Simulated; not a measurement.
# S6ZnPt, PBE: a self-consistent calculation at fixed positions

Program: an electronic-structure code (development build), plane waves with its own PAW datasets. The cell is a known structure type with other elements put in, then strained and with its atoms displaced. It was generated, and needn't be a real material.

## Input

Lengths are in Å, energies in eV and positions fractional. Keys for the starting density, mixing and convergence are left out.

```yaml
crystal:
  lattice:
    - [6.062194, -0.004356, 0.145951]
    - [-3.03487, 5.143617, 0.004909]
    - [-2.893352, 1.801642, 5.425237]
  atoms:
    - { symbol: S, position: [0.258894, 0.093774, 0.809983] }
    - { symbol: S, position: [0.917522, 0.386652, 0.782447] }
    - { symbol: S, position: [0.608393, 0.726891, 0.786614] }
    - { symbol: S, position: [0.75642, 0.90808, 0.238964] }
    - { symbol: S, position: [0.080527, 0.660297, 0.196147] }
    - { symbol: S, position: [0.392002, 0.272032, 0.209323] }
    - { symbol: Zn, position: [0.50022, 0.52224, 0.49258] }
    - { symbol: Pt, position: [0.991928, 0.994646, 0.997803] }
kpoints:
  mp_grid: { grid: [4, 4, 4], shift: [0.5, 0.0, 0.5] }
magnetization:
  spin_polarized: false
scf:
  occupations: { method: fermi_dirac }
  lower_state_search: "off"
hamiltonian:
  pseudopotentials: { kind: paw }
  xc: pbe
basis:
  ecutwfc: 420
```

## Result

- Free energy: -21248.7094 eV per cell, -2656.0887 eV per atom (its zero depends on the PAW datasets)
- Energy extrapolated to zero smearing: -21248.5603 eV per cell
- Valence electrons: 66
- k-points at the start of the run: 32
- Spin: not polarised

Electrons near each atom are the smooth valence density's integral over a sphere (radii in Å: S 1.32, Zn 1.40, Pt 1.40). The spheres may overlap, only waves up to 11 Å⁻¹ are summed, and the values aren't ionic charges.

| Atom | Electrons |
|---|---|
| S 1 | 5.39 |
| S 2 | 5.17 |
| S 3 | 5.17 |
| S 4 | 5.27 |
| S 5 | 5.60 |
| S 6 | 5.09 |
| Zn 7 | 11.24 |
| Pt 8 | 18.03 |

Long-wave Fourier components of the smooth valence density, as its integral over the cell times exp(-iG·r), in electrons:

| h k l | d, Å | Re | Im |
|---|---|---|---|
| 0 0 1 | 5.465 | 11.3 | -0.39 |
| 1 0 0 | 5.053 | 5.14 | 0.87 |
| 1 -1 -1 | 4.939 | 6.26 | -1.59 |
| 0 1 0 | 4.862 | 4.83 | 2.70 |
| 1 -1 0 | 4.460 | 26.4 | 0.25 |
| 0 1 1 | 4.416 | 25.7 | -1.71 |
| 1 0 -1 | 4.287 | 24.5 | -1.19 |
| 1 0 1 | 3.317 | 20.0 | -0.19 |
| 1 -1 -2 | 3.183 | 18.9 | -0.88 |
| 0 1 -1 | 3.158 | 17.9 | -0.61 |
| 2 -1 -1 | 3.028 | 11.8 | 0.89 |
| 1 -2 -1 | 2.986 | 10.7 | 0.58 |
| 1 1 0 | 2.979 | 12.6 | -0.02 |
| 1 -1 1 | 2.812 | 1.53 | -2.62 |

This state isn't known to be the ground state.
